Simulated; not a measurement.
# O8Se4, PBE: a self-consistent calculation at fixed positions

Program: an electronic-structure code (development build), plane waves with its own PAW datasets. The cell is a known structure type with other elements put in, then strained and with its atoms displaced. It was generated, and needn't be a real material.

## Input

Lengths are in Å, energies in eV and positions fractional. Keys for the starting density, mixing and convergence are left out.

```yaml
crystal:
  lattice:
    - [9.901041, -0.053951, -0.026165]
    - [-0.015652, 6.186726, 0.030095]
    - [-0.133749, 0.025458, 4.951487]
  atoms:
    - { symbol: O, position: [0.161532, 0.759425, 0.243696] }
    - { symbol: O, position: [0.843893, 0.2411, 0.693335] }
    - { symbol: O, position: [0.084094, 0.010388, 0.817355] }
    - { symbol: O, position: [0.883666, 0.977467, 0.201946] }
    - { symbol: Se, position: [0.004767, 0.7221, 0.966452] }
    - { symbol: Se, position: [0.006292, 0.25083, 0.015551] }
    - { symbol: Se, position: [0.235036, 0.999533, 0.520838] }
    - { symbol: Se, position: [0.772542, 0.016303, 0.439862] }
    - { symbol: O, position: [0.141669, 0.237966, 0.281206] }
    - { symbol: O, position: [0.855771, 0.716524, 0.682874] }
    - { symbol: O, position: [0.388639, 0.991572, 0.249812] }
    - { symbol: O, position: [0.591265, 0.995041, 0.783266] }
kpoints:
  mp_grid: { grid: [2, 3, 4], shift: [0.5, 0.0, 0.5] }
magnetization:
  spin_polarized: false
scf:
  occupations: { method: fermi_dirac }
  lower_state_search: "off"
hamiltonian:
  pseudopotentials: { kind: paw }
  xc: pbe
basis:
  ecutwfc: 420
```

## Result

- Free energy: -26390.9929 eV per cell, -2199.2494 eV per atom (its zero depends on the PAW datasets)
- Energy extrapolated to zero smearing: -26390.7901 eV per cell
- Valence electrons: 112
- k-points at the start of the run: 12
- Spin: not polarised

Electrons near each atom are the smooth valence density's integral over a sphere (radii in Å: O 0.95, Se 1.40). The spheres may overlap, only waves up to 11 Å⁻¹ are summed, and the values aren't ionic charges.

| Atom | Electrons |
|---|---|
| O 1 | 5.41 |
| O 2 | 5.42 |
| O 3 | 5.57 |
| O 4 | 5.72 |
| Se 5 | 14.83 |
| Se 6 | 15.06 |
| Se 7 | 14.66 |
| Se 8 | 15.41 |
| O 9 | 5.53 |
| O 10 | 5.38 |
| O 11 | 5.27 |
| O 12 | 5.16 |

Long-wave Fourier components of the smooth valence density, as its integral over the cell times exp(-iG·r), in electrons:

| h k l | d, Å | Re | Im |
|---|---|---|---|
| 1 0 0 | 9.897 | 47.4 | -0.80 |
| 0 1 0 | 6.186 | 47.7 | -0.78 |
| 1 -1 0 | 5.264 | -0.91 | -0.24 |
| 1 1 0 | 5.228 | 1.96 | -1.75 |
| 0 0 1 | 4.951 | 0.77 | -2.71 |
| 2 0 0 | 4.948 | 0.40 | 0.58 |
| 1 0 -1 | 4.481 | 32.3 | -2.85 |
| 1 0 1 | 4.376 | 10.8 | -1.36 |
| 0 1 1 | 3.884 | -23.2 | -3.22 |
| 2 -1 0 | 3.879 | -18.3 | 0.28 |
| 2 1 0 | 3.850 | -21.3 | 1.44 |
| 0 1 -1 | 3.847 | -17.7 | 6.72 |
| 1 -1 -1 | 3.651 | -11.1 | 2.71 |
| 1 1 -1 | 3.608 | -4.97 | 3.83 |

This state isn't known to be the ground state.
